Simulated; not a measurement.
# Ge2W2O4Cl2, a composed functional: a self-consistent calculation at fixed positions

Program: an electronic-structure code (development build), plane waves with its own PAW datasets. The cell is a known structure type with other elements put in, at an estimated volume. It was generated, and needn't be a real material.

## Input

Lengths are in Å, energies in eV and positions fractional. Keys for the starting density, mixing and convergence are left out.

```yaml
crystal:
  lattice:
    - [5.106922, 0.0, 0.0]
    - [2.553461, -5.580426, 0.0]
    - [0.0, 0.0, -4.965645]
  atoms:
    - { symbol: Ge, position: [0.3812, 0.2376, 0.75] }
    - { symbol: Ge, position: [0.6188, 0.7624, 0.25] }
    - { symbol: W, position: [0.0795, 0.841, 0.75] }
    - { symbol: W, position: [0.9205, 0.159, 0.25] }
    - { symbol: O, position: [0.2183, 0.0, 0.0] }
    - { symbol: O, position: [0.7817, 0.0, 0.5] }
    - { symbol: O, position: [0.7817, 0.0, 0.0] }
    - { symbol: O, position: [0.2183, 0.0, 0.5] }
    - { symbol: Cl, position: [0.7458, 0.5084, 0.75] }
    - { symbol: Cl, position: [0.2542, 0.4916, 0.25] }
kpoints:
  mp_grid: { grid: [4, 3, 4], shift: [0.0, 0.5, 0.0] }
magnetization:
  spin_polarized: false
scf:
  occupations: { method: fermi_dirac }
  lower_state_search: "off"
hamiltonian:
  pseudopotentials: { kind: paw }
  xc: { exchange: r2scan, correlation: pbe }
basis:
  ecutwfc: 500
```

## Result

- Free energy: -33831.6173 eV per cell, -3383.1617 eV per atom (its zero depends on the PAW datasets)
- Energy extrapolated to zero smearing: -33831.5083 eV per cell
- Valence electrons: 94
- k-points at the start of the run: 21
- Spin: not polarised

Electrons near each atom are the smooth valence density's integral over a sphere (radii in Å: Ge 1.40, W 1.40, O 0.95, Cl 1.28). The spheres may overlap, only waves up to 11 Å⁻¹ are summed, and the values aren't ionic charges.

| Atom | Electrons |
|---|---|
| Ge 1 | 12.49 |
| Ge 2 | 12.49 |
| W 3 | 13.40 |
| W 4 | 13.40 |
| O 5 | 5.92 |
| O 6 | 5.92 |
| O 7 | 5.92 |
| O 8 | 5.92 |
| Cl 9 | 6.25 |
| Cl 10 | 6.25 |

Long-wave Fourier components of the smooth valence density, as its integral over the cell times exp(-iG·r), in electrons:

| h k l | d, Å | Re | Im |
|---|---|---|---|
| 0 1 0 | 5.580 | 24.6 | 0.00 |
| 1 0 0 | 4.644 | 5.11 | 0.00 |
| 1 1 0 | 4.644 | 5.11 | 0.00 |
| 0 1 1 | 3.710 | 5.79 | 0.00 |
| 0 1 -1 | 3.710 | -5.79 | 0.00 |
| 1 0 1 | 3.392 | 13.7 | 0.00 |
| 1 0 -1 | 3.392 | -13.7 | 0.00 |
| 1 1 1 | 3.392 | -13.7 | 0.00 |
| 1 1 -1 | 3.392 | 13.7 | 0.00 |
| 1 2 0 | 3.007 | 17.2 | 0.00 |
| 1 -1 0 | 3.007 | 17.2 | 0.00 |
| 0 2 0 | 2.790 | 0.25 | 0.00 |
| 1 2 1 | 2.572 | -31.0 | 0.00 |
| 1 2 -1 | 2.572 | 31.0 | 0.00 |

This state isn't known to be the ground state.
